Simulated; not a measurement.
# F6K2Ir, PBE: a self-consistent calculation at fixed positions

Program: an electronic-structure code (development build), plane waves with its own PAW datasets. The cell matches entry 1531415 of the Crystallography Open Database, at 1.006 times its volume per atom.

## Input

Lengths are in Å, energies in eV and positions fractional. Keys for the starting density, mixing and convergence are left out.

```yaml
crystal:
  lattice:
    - [5.800329, 0.0, 0.0]
    - [-2.900164, 5.023234, 0.0]
    - [0.0, 0.0, 4.659862]
  atoms:
    - { symbol: F, position: [0.1626, 0.8374, 0.226] }
    - { symbol: F, position: [0.1626, 0.3252, 0.226] }
    - { symbol: F, position: [0.6748, 0.8374, 0.226] }
    - { symbol: F, position: [0.8374, 0.1626, 0.774] }
    - { symbol: F, position: [0.3252, 0.1626, 0.774] }
    - { symbol: F, position: [0.8374, 0.6748, 0.774] }
    - { symbol: K, position: [0.3333, 0.6667, 0.7088] }
    - { symbol: K, position: [0.6667, 0.3333, 0.2912] }
    - { symbol: Ir, position: [0.0, 0.0, 0.0] }
kpoints:
  mp_grid: { grid: [4, 4, 4], shift: [0.0, 0.0, 0.5] }
magnetization:
  spin_polarized: false
scf:
  occupations: { method: fermi_dirac, width: 0.0608 }
  lower_state_search: "off"
hamiltonian:
  pseudopotentials: { kind: paw }
  xc: pbe
basis:
  ecutwfc: 420
```

## Result

- Free energy: -19864.0603 eV per cell, -2207.1178 eV per atom (its zero depends on the PAW datasets)
- Energy extrapolated to zero smearing: -19863.9915 eV per cell
- Valence electrons: 77
- k-points at the start of the run: 20
- Spin: not polarised

Electrons near each atom are the smooth valence density's integral over a sphere (radii in Å: F 0.96, K 1.40, Ir 1.40). The spheres may overlap, only waves up to 11 Å⁻¹ are summed, and the values aren't ionic charges.

| Atom | Electrons |
|---|---|
| F 1 | 6.71 |
| F 2 | 6.71 |
| F 3 | 6.71 |
| F 4 | 6.71 |
| F 5 | 6.71 |
| F 6 | 6.71 |
| K 7 | 7.82 |
| K 8 | 7.82 |
| Ir 9 | 16.56 |

Long-wave Fourier components of the smooth valence density, as its integral over the cell times exp(-iG·r), in electrons:

| h k l | d, Å | Re | Im |
|---|---|---|---|
| 1 0 0 | 5.023 | 14.1 | 0.00 |
| 0 1 0 | 5.023 | 14.1 | 0.00 |
| 1 -1 0 | 5.023 | 14.1 | 0.00 |
| 0 0 1 | 4.660 | 15.3 | 0.00 |
| 1 0 1 | 3.416 | 13.3 | 0.00 |
| 1 0 -1 | 3.416 | 13.2 | 0.00 |
| 0 1 1 | 3.416 | 13.2 | 0.00 |
| 0 1 -1 | 3.416 | 13.3 | 0.00 |
| 1 -1 1 | 3.416 | 13.2 | 0.00 |
| 1 -1 -1 | 3.416 | 13.3 | 0.00 |
| 1 1 0 | 2.900 | 8.51 | 0.00 |
| 2 -1 0 | 2.900 | 8.51 | 0.00 |
| 1 -2 0 | 2.900 | 8.51 | 0.00 |
| 2 0 0 | 2.512 | -10.8 | 0.00 |

This state isn't known to be the ground state.
